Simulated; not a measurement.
# Ba6Sb8Cd4, a composed functional: a self-consistent calculation at fixed positions

Program: an electronic-structure code (development build), plane waves with its own PAW datasets. The cell is a crystal's, with a point defect. It was generated, and needn't be a real material.

## Input

Lengths are in Å, energies in eV and positions fractional. Keys for the starting density, mixing and convergence are left out.

```yaml
crystal:
  lattice:
    - [-2.87818, 4.981028, 7.129159]
    - [8.839815, -2.461755, -0.017865]
    - [2.926488, 5.042994, -7.151833]
  atoms:
    - { symbol: Ba, position: [0.3653, 0.289601, 0.769557] }
    - { symbol: Ba, position: [0.865293, 0.285339, 0.269804] }
    - { symbol: Sb, position: [0.139877, 0.717906, 0.72176] }
    - { symbol: Ba, position: [0.631231, 0.707722, 0.226801] }
    - { symbol: Ba, position: [0.990953, 0.988745, 0.998978] }
    - { symbol: Ba, position: [0.496821, 0.992581, 0.494339] }
    - { symbol: Cd, position: [0.173443, 0.651273, 0.146847] }
    - { symbol: Cd, position: [0.67763, 0.661938, 0.643416] }
    - { symbol: Cd, position: [0.321418, 0.322096, 0.353248] }
    - { symbol: Cd, position: [0.816257, 0.326141, 0.853931] }
    - { symbol: Ba, position: [0.208473, 0.423064, 0.007895] }
    - { symbol: Sb, position: [0.712111, 0.415165, 0.498767] }
    - { symbol: Sb, position: [0.310221, 0.58647, 0.498818] }
    - { symbol: Sb, position: [0.793612, 0.57947, 0.994274] }
    - { symbol: Sb, position: [0.410769, 0.003952, 0.094856] }
    - { symbol: Sb, position: [0.900625, 0.991443, 0.595608] }
    - { symbol: Sb, position: [0.080087, 0.004394, 0.411318] }
    - { symbol: Sb, position: [0.597698, 0.00841, 0.910942] }
kpoints:
  mp_grid: { grid: [3, 3, 2], shift: [0.0, 0.5, 0.5] }
magnetization:
  spin_polarized: false
scf:
  occupations: { method: methfessel_paxton, width: 0.1656 }
  lower_state_search: "off"
hamiltonian:
  pseudopotentials: { kind: paw }
  xc:
    exchange: { pbe: { weight: 1.0, kappa: 0.922, mu: 0.1375 } }
    correlation: { pbe: { weight: 1.0, beta: 0.0483 } }
basis:
  ecutwfc: 420
```

## Result

- Free energy: -119418.0089 eV per cell, -6634.3338 eV per atom (its zero depends on the PAW datasets)
- Energy extrapolated to zero smearing: -119418.0045 eV per cell
- Valence electrons: 260
- k-points at the start of the run: 9
- Spin: not polarised

Electrons near each atom are the smooth valence density's integral over a sphere (radii in Å: Ba 1.40, Sb 1.40, Cd 1.40). The spheres may overlap, only waves up to 11 Å⁻¹ are summed, and the values aren't ionic charges.

| Atom | Electrons |
|---|---|
| Ba 1 | 7.36 |
| Ba 2 | 7.36 |
| Sb 3 | 12.83 |
| Ba 4 | 7.36 |
| Ba 5 | 7.39 |
| Ba 6 | 7.38 |
| Cd 7 | 18.79 |
| Cd 8 | 18.72 |
| Cd 9 | 18.79 |
| Cd 10 | 18.78 |
| Ba 11 | 7.51 |
| Sb 12 | 13.07 |
| Sb 13 | 13.10 |
| Sb 14 | 13.14 |
| Sb 15 | 13.11 |
| Sb 16 | 13.16 |
| Sb 17 | 13.13 |
| Sb 18 | 13.12 |

Long-wave Fourier components of the smooth valence density, as its integral over the cell times exp(-iG·r), in electrons:

| h k l | d, Å | Re | Im |
|---|---|---|---|
| 0 0 1 | 8.431 | -6.95 | 4.65 |
| 0 1 0 | 8.191 | -17.9 | 6.14 |
| 1 0 0 | 7.573 | 0.96 | 4.17 |
| 1 -1 0 | 7.336 | -5.38 | -6.84 |
| 1 0 -1 | 7.133 | 49.7 | 2.95 |
| 1 -1 -1 | 6.806 | -58.4 | 0.05 |
| 0 1 -1 | 5.956 | 10.8 | 0.28 |
| 0 1 1 | 5.797 | -3.01 | -0.24 |
| 1 0 1 | 4.803 | -34.3 | 10.0 |
| 1 -1 1 | 4.783 | -43.8 | -9.24 |
| 1 1 0 | 4.657 | 8.26 | 2.71 |
| 1 1 -1 | 4.587 | -36.1 | -8.31 |
| 2 -1 -1 | 4.551 | -3.48 | 6.67 |
| 1 -2 0 | 4.493 | 5.77 | 7.81 |

This state isn't known to be the ground state.
